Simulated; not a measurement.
# Li2S2H2, a composed functional: a self-consistent calculation at fixed positions

Program: an electronic-structure code (development build), plane waves with its own PAW datasets. The cell is strained, with displaced atoms. It was generated, and needn't be a real material.

## Input

Lengths are in Å, energies in eV and positions fractional. Keys for the starting density, mixing and convergence are left out.

```yaml
crystal:
  lattice:
    - [-6.215152, 0.015338, 0.121188]
    - [-0.047277, -2.801505, 2.839126]
    - [-0.061273, 2.797479, 2.835025]
  atoms:
    - { symbol: Li, position: [0.498443, 0.501499, 0.509441] }
    - { symbol: Li, position: [0.007241, 0.499855, 0.503734] }
    - { symbol: S, position: [0.252637, 0.474229, 0.002249] }
    - { symbol: S, position: [0.746782, 0.006428, 0.472618] }
    - { symbol: H, position: [0.746671, 0.978734, 0.126004] }
    - { symbol: H, position: [0.24774, 0.133566, 0.987505] }
kpoints:
  mp_grid: { grid: [3, 5, 5], shift: [0.0, 0.0, 0.0] }
magnetization:
  spin_polarized: false
scf:
  occupations: { method: gaussian, width: 0.0127 }
  lower_state_search: "off"
hamiltonian:
  pseudopotentials: { kind: paw }
  xc: { exchange: { b88: 0.73, pbe: 0.27 }, correlation: vwn5 }
basis:
  ecutwfc: 420
```

## Result

- Free energy: -2296.4441 eV per cell, -382.7407 eV per atom (its zero depends on the PAW datasets)
- Energy extrapolated to zero smearing: -2296.4441 eV per cell
- Valence electrons: 20
- k-points at the start of the run: 38
- Spin: not polarised

Electrons near each atom are the smooth valence density's integral over a sphere (radii in Å: Li 1.40, S 1.32, H 0.66). The spheres may overlap, only waves up to 11 Å⁻¹ are summed, and the values aren't ionic charges.

| Atom | Electrons |
|---|---|
| Li 1 | 2.71 |
| Li 2 | 2.66 |
| S 3 | 5.56 |
| S 4 | 5.52 |
| H 5 | 0.73 |
| H 6 | 0.76 |

Long-wave Fourier components of the smooth valence density, as its integral over the cell times exp(-iG·r), in electrons:

| h k l | d, Å | Re | Im |
|---|---|---|---|
| 1 0 0 | 6.212 | -0.20 | -0.13 |
| 0 1 0 | 3.987 | -3.10 | -1.25 |
| 0 0 1 | 3.981 | -3.04 | -1.05 |
| 1 0 1 | 3.400 | 1.12 | -6.67 |
| 1 1 0 | 3.392 | -1.05 | 6.83 |
| 1 -1 0 | 3.320 | 1.00 | 6.63 |
| 1 0 -1 | 3.306 | -1.05 | -6.30 |
| 2 0 0 | 3.106 | -3.02 | -0.20 |
| 0 1 1 | 2.836 | -0.46 | -1.70 |
| 0 1 -1 | 2.800 | -0.42 | 0.22 |
| 1 1 1 | 2.618 | -0.02 | 0.03 |
| 1 -1 1 | 2.557 | 1.75 | 0.00 |
| 1 1 -1 | 2.547 | -1.61 | -0.14 |
| 1 -1 -1 | 2.543 | 0.15 | -0.17 |

This state isn't known to be the ground state.
